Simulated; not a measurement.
# Fe4Yb2, PBE: a self-consistent calculation at fixed positions

Program: an electronic-structure code (development build), plane waves with its own PAW datasets. The cell is strained, with displaced atoms. It was generated, and needn't be a real material.

## Input

Lengths are in Å, energies in eV and positions fractional. Keys for the starting density, mixing and convergence are left out.

```yaml
crystal:
  lattice:
    - [-0.046595, 3.527865, 3.530718]
    - [3.592222, 0.044784, 3.439339]
    - [3.662301, 3.506566, -0.025296]
  atoms:
    - { symbol: Fe, position: [0.60883, 0.629989, 0.6121] }
    - { symbol: Fe, position: [0.131842, 0.629509, 0.607121] }
    - { symbol: Fe, position: [0.64386, 0.62703, 0.130002] }
    - { symbol: Fe, position: [0.617786, 0.133018, 0.632938] }
    - { symbol: Yb, position: [0.017073, 0.015587, 0.989361] }
    - { symbol: Yb, position: [0.241539, 0.251501, 0.258607] }
kpoints:
  mp_grid: { grid: [4, 5, 5], shift: [0.5, 0.5, 0.5] }
magnetization:
  spin_polarized: false
scf:
  occupations: { method: fermi_dirac }
  lower_state_search: "off"
hamiltonian:
  pseudopotentials: { kind: paw }
  xc: pbe
basis:
  ecutwfc: 420
```

## Result

- Free energy: -45510.6392 eV per cell, -7585.1065 eV per atom (its zero depends on the PAW datasets)
- Energy extrapolated to zero smearing: -45510.3473 eV per cell
- Valence electrons: 112
- k-points at the start of the run: 50
- Spin: not polarised

Electrons near each atom are the smooth valence density's integral over a sphere (radii in Å: Fe 1.40, Yb 1.40). The spheres may overlap, only waves up to 11 Å⁻¹ are summed, and the values aren't ionic charges.

| Atom | Electrons |
|---|---|
| Fe 1 | 15.94 |
| Fe 2 | 15.93 |
| Fe 3 | 15.92 |
| Fe 4 | 15.95 |
| Yb 5 | 22.30 |
| Yb 6 | 22.31 |

Long-wave Fourier components of the smooth valence density, as its integral over the cell times exp(-iG·r), in electrons:

| h k l | d, Å | Re | Im |
|---|---|---|---|
| 1 0 0 | 4.155 | 0.81 | -3.29 |
| 0 0 1 | 4.120 | -2.19 | -0.88 |
| 1 1 1 | 4.085 | -2.57 | 0.89 |
| 0 1 0 | 4.015 | 0.35 | -2.08 |
| 0 1 1 | 3.649 | 3.56 | 0.57 |
| 1 1 0 | 3.496 | -0.17 | -4.32 |
| 1 0 1 | 3.494 | 3.20 | -0.66 |
| 1 0 -1 | 2.567 | 29.3 | 2.71 |
| 1 1 2 | 2.533 | 29.4 | -1.90 |
| 1 -1 0 | 2.515 | 28.9 | 0.23 |
| 2 1 1 | 2.495 | 28.3 | -8.33 |
| 1 2 1 | 2.484 | 28.4 | -5.46 |
| 0 1 -1 | 2.448 | 28.1 | -4.40 |
| 0 1 2 | 2.203 | 24.8 | 28.8 |

This state isn't known to be the ground state.
